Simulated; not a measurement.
# Mn3Fe6Si3, a composed functional: a self-consistent calculation at fixed positions

Program: an electronic-structure code (development build), plane waves with its own PAW datasets. The cell is a slab in vacuum. It was generated, and needn't be a real material.

## Input

Lengths are in Å, energies in eV and positions fractional. Keys for the starting density, mixing and convergence are left out.

```yaml
crystal:
  lattice:
    - [5.44226, 0.0, 0.0]
    - [0.107768, 4.081933, 0.0]
    - [0.0, 0.0, 21.20915857]
  atoms:
    - { symbol: Mn, position: [0.25451, 0.244505, 0.40729866] }
    - { symbol: Mn, position: [0.723197, 0.791715, 0.50432189] }
    - { symbol: Mn, position: [0.189547, 0.32742, 0.59805444] }
    - { symbol: Fe, position: [0.468666, 0.750146, 0.41317778] }
    - { symbol: Fe, position: [0.95566, 0.224872, 0.50939374] }
    - { symbol: Fe, position: [0.462909, 0.78049, 0.59922974] }
    - { symbol: Fe, position: [0.985642, 0.745651, 0.40369463] }
    - { symbol: Fe, position: [0.457694, 0.316791, 0.50577669] }
    - { symbol: Fe, position: [0.922378, 0.786323, 0.59405893] }
    - { symbol: Si, position: [0.713014, 0.269544, 0.40077026] }
    - { symbol: Si, position: [0.211024, 0.759541, 0.5049512] }
    - { symbol: Si, position: [0.688993, 0.344089, 0.59883305] }
kpoints:
  mp_grid: { grid: [4, 5, 1], shift: [0.0, 0.5, 0.0] }
magnetization:
  spin_polarized: false
scf:
  occupations: { method: methfessel_paxton, width: 0.1838 }
  lower_state_search: "off"
hamiltonian:
  pseudopotentials: { kind: paw }
  xc: { exchange: { rpw86: 0.42, b88: 0.58 }, correlation: pbesol }
efield:
  axis: 3
  dipole_correction: true
  amplitude: 0.142
basis:
  ecutwfc: 420
```

## Result

- Free energy: -40679.1242 eV per cell, -3389.9270 eV per atom (its zero depends on the PAW datasets)
- Energy extrapolated to zero smearing: -40679.1182 eV per cell
- Valence electrons: 153
- k-points at the start of the run: 11
- Spin: not polarised

Electrons near each atom are the smooth valence density's integral over a sphere (radii in Å: Mn 1.40, Fe 1.40, Si 1.40). The spheres may overlap, only waves up to 11 Å⁻¹ are summed, and the values aren't ionic charges.

| Atom | Electrons |
|---|---|
| Mn 1 | 14.70 |
| Mn 2 | 15.18 |
| Mn 3 | 14.70 |
| Fe 4 | 16.06 |
| Fe 5 | 16.27 |
| Fe 6 | 16.01 |
| Fe 7 | 15.70 |
| Fe 8 | 16.29 |
| Fe 9 | 16.17 |
| Si 10 | 3.42 |
| Si 11 | 3.97 |
| Si 12 | 3.89 |

Long-wave Fourier components of the smooth valence density, as its integral over the cell times exp(-iG·r), in electrons:

| h k l | d, Å | Re | Im |
|---|---|---|---|
| 0 0 1 | 21.209 | -134 | 3.26 |
| 0 0 2 | 10.605 | 85.2 | -5.07 |
| 0 0 3 | 7.070 | -26.5 | 4.90 |
| 1 0 0 | 5.440 | 0.16 | -7.84 |
| 0 0 4 | 5.302 | -20.1 | -3.46 |
| 1 0 1 | 5.270 | -2.65 | 5.90 |
| 1 0 -1 | 5.270 | 3.39 | 3.55 |
| 1 0 2 | 4.840 | 3.69 | 0.79 |
| 1 0 -2 | 4.840 | -7.20 | 6.18 |
| 1 0 3 | 4.311 | -3.39 | -9.28 |
| 1 0 -3 | 4.311 | 10.2 | -18.3 |
| 0 0 5 | 4.242 | 40.2 | 2.24 |
| 0 1 0 | 4.082 | -1.58 | 14.5 |
| 0 1 1 | 4.008 | 1.03 | -10.9 |

This state isn't known to be the ground state.
